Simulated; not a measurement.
# LuSb2Co2, LDA with spin-orbit coupling: a self-consistent calculation at fixed positions

Program: an electronic-structure code (development build), plane waves with its own PAW datasets. The cell is a known structure type with other elements put in, at an estimated volume. It was generated, and needn't be a real material.

## Input

Lengths are in Å, energies in eV and positions fractional. Keys for the starting density, mixing and convergence are left out.

```yaml
crystal:
  lattice:
    - [0.0, 4.208838, 0.0]
    - [4.208838, 0.0, 0.0]
    - [2.104419, 2.104419, -5.343289]
  atoms:
    - { symbol: Lu, position: [0.0, 0.0, 0.0] }
    - { symbol: Sb, position: [0.3725, 0.3725, 0.255] }
    - { symbol: Sb, position: [0.6275, 0.6275, 0.745] }
    - { symbol: Co, position: [0.75, 0.25, 0.5] }
    - { symbol: Co, position: [0.25, 0.75, 0.5] }
kpoints:
  mp_grid: { grid: [5, 5, 4], shift: [0.5, 0.5, 0.5] }
magnetization:
  noncollinear: true
  spin_orbit: true
scf:
  occupations: { method: fermi_dirac }
hamiltonian:
  pseudopotentials: { kind: paw_fr }
  xc: lda
basis:
  ecutwfc: 420
```

## Result

- Free energy: -37313.0680 eV per cell, -7462.6136 eV per atom (its zero depends on the PAW datasets)
- Energy extrapolated to zero smearing: -37312.9763 eV per cell
- Valence electrons: 89
- k-points at the start of the run: 30
- Spin: spinor wavefunctions, with every site's spin moment under 0.01 μB

Electrons near each atom are the smooth valence density's integral over a sphere (radii in Å: Lu 1.40, Sb 1.40, Co 1.39). The spheres may overlap, only waves up to 11 Å⁻¹ are summed, and the values aren't ionic charges.

| Atom | Electrons |
|---|---|
| Lu 1 | 22.72 |
| Sb 2 | 13.50 |
| Sb 3 | 13.50 |
| Co 4 | 16.85 |
| Co 5 | 16.85 |

Long-wave Fourier components of the smooth valence density, as its integral over the cell times exp(-iG·r), in electrons:

| h k l | d, Å | Re | Im |
|---|---|---|---|
| 0 0 1 | 5.343 | -9.90 | 0.00 |
| 0 1 0 | 3.916 | 4.63 | 0.00 |
| 0 1 1 | 3.916 | 4.63 | 0.00 |
| 1 0 0 | 3.916 | 4.63 | 0.00 |
| 1 0 1 | 3.916 | 4.63 | 0.00 |
| 1 1 1 | 2.976 | 9.44 | 0.00 |
| 1 -1 0 | 2.976 | 9.44 | 0.00 |
| 0 1 2 | 2.719 | 28.1 | 0.00 |
| 0 1 -1 | 2.719 | 28.1 | 0.00 |
| 1 0 2 | 2.719 | 28.1 | 0.00 |
| 1 0 -1 | 2.719 | 28.1 | 0.00 |
| 0 0 2 | 2.672 | 23.5 | 0.00 |
| 1 1 0 | 2.600 | 38.4 | 0.00 |
| 1 1 2 | 2.600 | 38.4 | 0.00 |

A later search on this cell and these settings reached a lower state, so the state above isn't the ground state.
